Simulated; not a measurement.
# TaC3N3F, PBEsol: a self-consistent calculation at fixed positions

Program: an electronic-structure code (development build), plane waves with its own PAW datasets. The system is an isolated atom, molecule or cluster in a periodic box.

## Input

Lengths are in Å, energies in eV and positions fractional. Keys for the starting density, mixing and convergence are left out.

```yaml
crystal:
  lattice:
    - [14.441148, 0.0, 0.0]
    - [0.0, 14.441148, 0.0]
    - [0.0, 0.0, 14.441148]
  atoms:
    - { symbol: Ta, position: [0.5, 0.5, 0.5] }
    - { symbol: C, position: [0.591932917, 0.591932917, 0.591932917] }
    - { symbol: "N", position: [0.638309169, 0.638309169, 0.638309169] }
    - { symbol: C, position: [0.591932917, 0.408067083, 0.408067083] }
    - { symbol: "N", position: [0.638309169, 0.361690831, 0.361690831] }
    - { symbol: C, position: [0.408067083, 0.591932917, 0.408067083] }
    - { symbol: "N", position: [0.361690831, 0.638309169, 0.361690831] }
    - { symbol: F, position: [0.41126589, 0.41126589, 0.58873411] }
kpoints:
  mp_grid: { grid: [1, 1, 1], shift: [0.0, 0.0, 0.0] }
magnetization:
  spin_polarized: false
scf:
  occupations: { method: gaussian, width: 0.0127 }
  lower_state_search: "off"
hamiltonian:
  pseudopotentials: { kind: paw }
  xc: pbesol
total_charge: 1
basis:
  ecutwfc: 420
```

## Result

- Free energy: -12466.1757 eV per cell, -1558.2720 eV per atom (its zero depends on the PAW datasets)
- Energy extrapolated to zero smearing: -12466.1757 eV per cell
- Valence electrons: 46
- k-points at the start of the run: 1
- Spin: not polarised

Electrons near each atom are the smooth valence density's integral over a sphere (radii in Å: Ta 1.40, C 1.06, N 1.02, F 0.96). The spheres may overlap, only waves up to 11 Å⁻¹ are summed, and the values aren't ionic charges.

| Atom | Electrons |
|---|---|
| Ta 1 | 10.54 |
| C 2 | 4.56 |
| N 3 | 5.10 |
| C 4 | 4.56 |
| N 5 | 5.10 |
| C 6 | 4.56 |
| N 7 | 5.10 |
| F 8 | 6.48 |

Long-wave Fourier components of the smooth valence density, as its integral over the cell times exp(-iG·r), in electrons:

| h k l | d, Å | Re | Im |
|---|---|---|---|
| 0 0 1 | 14.441 | -36.7 | -2.16 |
| 0 1 0 | 14.441 | -36.7 | 2.16 |
| 1 0 0 | 14.441 | -36.7 | 2.16 |
| 0 1 1 | 10.211 | 28.1 | 0.00 |
| 0 1 -1 | 10.211 | 32.1 | -1.98 |
| 1 0 1 | 10.211 | 28.1 | 0.00 |
| 1 0 -1 | 10.211 | 32.1 | -1.98 |
| 1 1 0 | 10.211 | 32.1 | -1.98 |
| 1 -1 0 | 10.211 | 28.1 | 0.00 |
| 1 1 1 | 8.338 | -24.3 | -8.87 |
| 1 1 -1 | 8.338 | -28.5 | 10.1 |
| 1 -1 1 | 8.338 | -24.3 | 8.87 |
| 1 -1 -1 | 8.338 | -24.3 | -8.87 |
| 0 0 2 | 7.221 | 15.5 | 1.78 |

This state isn't known to be the ground state.
